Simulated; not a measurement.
# GeSrP2O8, a composed functional: a self-consistent calculation at fixed positions

Program: an electronic-structure code (development build), plane waves with its own PAW datasets. The cell is strained, with displaced atoms. It was generated, and needn't be a real material.

## Input

Lengths are in Å, energies in eV and positions fractional. Keys for the starting density, mixing and convergence are left out.

```yaml
crystal:
  lattice:
    - [3.875415, 2.498195, -0.000409]
    - [3.879874, -2.505113, -0.000728]
    - [0.514863, -0.00092, -7.22796]
  atoms:
    - { symbol: Ge, position: [0.000348, 0.00051, 0.996609] }
    - { symbol: Sr, position: [0.005658, 0.992062, 0.500192] }
    - { symbol: P, position: [0.363272, 0.378565, 0.794395] }
    - { symbol: P, position: [0.629875, 0.638886, 0.208188] }
    - { symbol: O, position: [0.227098, 0.231417, 0.950931] }
    - { symbol: O, position: [0.768935, 0.773306, 0.050659] }
    - { symbol: O, position: [0.304179, 0.304685, 0.60475] }
    - { symbol: O, position: [0.687469, 0.687564, 0.394082] }
    - { symbol: O, position: [0.722851, 0.235279, 0.813056] }
    - { symbol: O, position: [0.758635, 0.275279, 0.182834] }
    - { symbol: O, position: [0.268149, 0.77259, 0.181393] }
    - { symbol: O, position: [0.233456, 0.72918, 0.81056] }
kpoints:
  mp_grid: { grid: [4, 4, 3], shift: [0.0, 0.0, 0.5] }
magnetization:
  spin_polarized: false
scf:
  occupations: { method: fermi_dirac }
  lower_state_search: "off"
hamiltonian:
  pseudopotentials: { kind: paw }
  xc: { exchange: { slater: 0.49, pbe: 0.51 }, correlation: lda }
basis:
  ecutwfc: 420
```

## Result

- Free energy: -13820.7512 eV per cell, -1151.7293 eV per atom (its zero depends on the PAW datasets)
- Energy extrapolated to zero smearing: -13820.7512 eV per cell
- Valence electrons: 82
- k-points at the start of the run: 26
- Spin: not polarised

Electrons near each atom are the smooth valence density's integral over a sphere (radii in Å: Ge 1.40, Sr 1.40, P 1.39, O 0.95). The spheres may overlap, only waves up to 11 Å⁻¹ are summed, and the values aren't ionic charges.

| Atom | Electrons |
|---|---|
| Ge 1 | 15.04 |
| Sr 2 | 8.01 |
| P 3 | 10.47 |
| P 4 | 10.52 |
| O 5 | 6.04 |
| O 6 | 6.05 |
| O 7 | 5.92 |
| O 8 | 6.00 |
| O 9 | 6.01 |
| O 10 | 5.97 |
| O 11 | 6.00 |
| O 12 | 6.05 |

Long-wave Fourier components of the smooth valence density, as the integral over the cell of the density times exp(-iG·r), in electrons:

| h k l | d, Å | Re | Im |
|---|---|---|---|
| 0 0 1 | 7.228 | 17.4 | 0.33 |
| 0 1 0 | 4.205 | 11.0 | 0.30 |
| 1 0 0 | 4.198 | 10.7 | -0.42 |
| 1 1 0 | 3.868 | 18.4 | -0.18 |
| 0 1 1 | 3.697 | 19.9 | -0.22 |
| 1 0 1 | 3.692 | 19.9 | 0.74 |
| 0 0 2 | 3.614 | 9.14 | -0.13 |
| 0 1 -1 | 3.575 | -3.78 | -0.35 |
| 1 0 -1 | 3.571 | -4.12 | -0.18 |
| 1 1 1 | 3.516 | -2.60 | 0.46 |
| 1 1 -1 | 3.313 | 19.7 | -0.13 |
| 0 1 2 | 2.795 | 13.4 | -0.11 |
| 1 0 2 | 2.792 | 13.3 | -0.03 |
| 1 1 2 | 2.740 | -3.63 | 0.09 |

This state isn't known to be the ground state.
